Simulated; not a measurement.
# HfNiSn, PBE: a self-consistent calculation at fixed positions

Program: an electronic-structure code (development build), plane waves with its own PAW datasets. The cell is strained, with displaced atoms. It was generated, and needn't be a real material.

## Input

Lengths are in Å, energies in eV and positions fractional. Keys for the starting density, mixing and convergence are left out.

```yaml
crystal:
  lattice:
    - [0.037535, 3.097108, 3.092612]
    - [3.114293, 0.048504, 3.081643]
    - [3.073986, 3.045832, 0.088811]
  atoms:
    - { symbol: Hf, position: [0.976187, 0.006925, 0.969126] }
    - { symbol: Ni, position: [0.508338, 0.582962, 0.417866] }
    - { symbol: Sn, position: [0.244786, 0.239372, 0.193279] }
kpoints:
  mp_grid: { grid: [5, 5, 5], shift: [0.5, 0.5, 0.0] }
magnetization:
  spin_polarized: false
scf:
  occupations: { method: methfessel_paxton, width: 0.0418 }
  lower_state_search: "off"
hamiltonian:
  pseudopotentials: { kind: paw }
  xc: pbe
basis:
  ecutwfc: 420
```

## Result

- Free energy: -27584.1497 eV per cell, -9194.7166 eV per atom (its zero depends on the PAW datasets)
- Energy extrapolated to zero smearing: -27584.1497 eV per cell
- Valence electrons: 58
- k-points at the start of the run: 63
- Spin: not polarised

Electrons near each atom are the smooth valence density's integral over a sphere (radii in Å: Hf 1.40, Ni 1.38, Sn 1.40). The spheres may overlap, only waves up to 11 Å⁻¹ are summed, and the values aren't ionic charges.

| Atom | Electrons |
|---|---|
| Hf 1 | 24.13 |
| Ni 2 | 17.78 |
| Sn 3 | 12.97 |

Long-wave Fourier components of the smooth valence density, as the integral over the cell of the density times exp(-iG·r), in electrons:

| h k l | d, Å | Re | Im |
|---|---|---|---|
| 1 1 1 | 3.595 | -0.44 | 15.0 |
| 1 0 0 | 3.537 | 4.56 | -5.66 |
| 0 1 0 | 3.519 | 7.00 | -2.73 |
| 0 0 1 | 3.458 | 9.12 | -12.1 |
| 0 1 1 | 3.075 | 23.6 | -0.89 |
| 1 0 1 | 3.046 | 21.1 | 8.91 |
| 1 1 0 | 3.041 | 20.6 | -6.44 |
| 1 2 1 | 2.190 | 27.4 | 0.13 |
| 2 1 1 | 2.188 | 28.3 | 7.29 |
| 1 -1 0 | 2.166 | 28.7 | 7.40 |
| 1 1 2 | 2.162 | 25.6 | 15.4 |
| 1 0 -1 | 2.135 | 27.7 | -8.31 |
| 0 1 -1 | 2.118 | 23.5 | -14.1 |
| 1 2 2 | 1.869 | 3.85 | 2.59 |

This state isn't known to be the ground state. Spin polarisation was switched off, and a magnetic state may lie much lower.
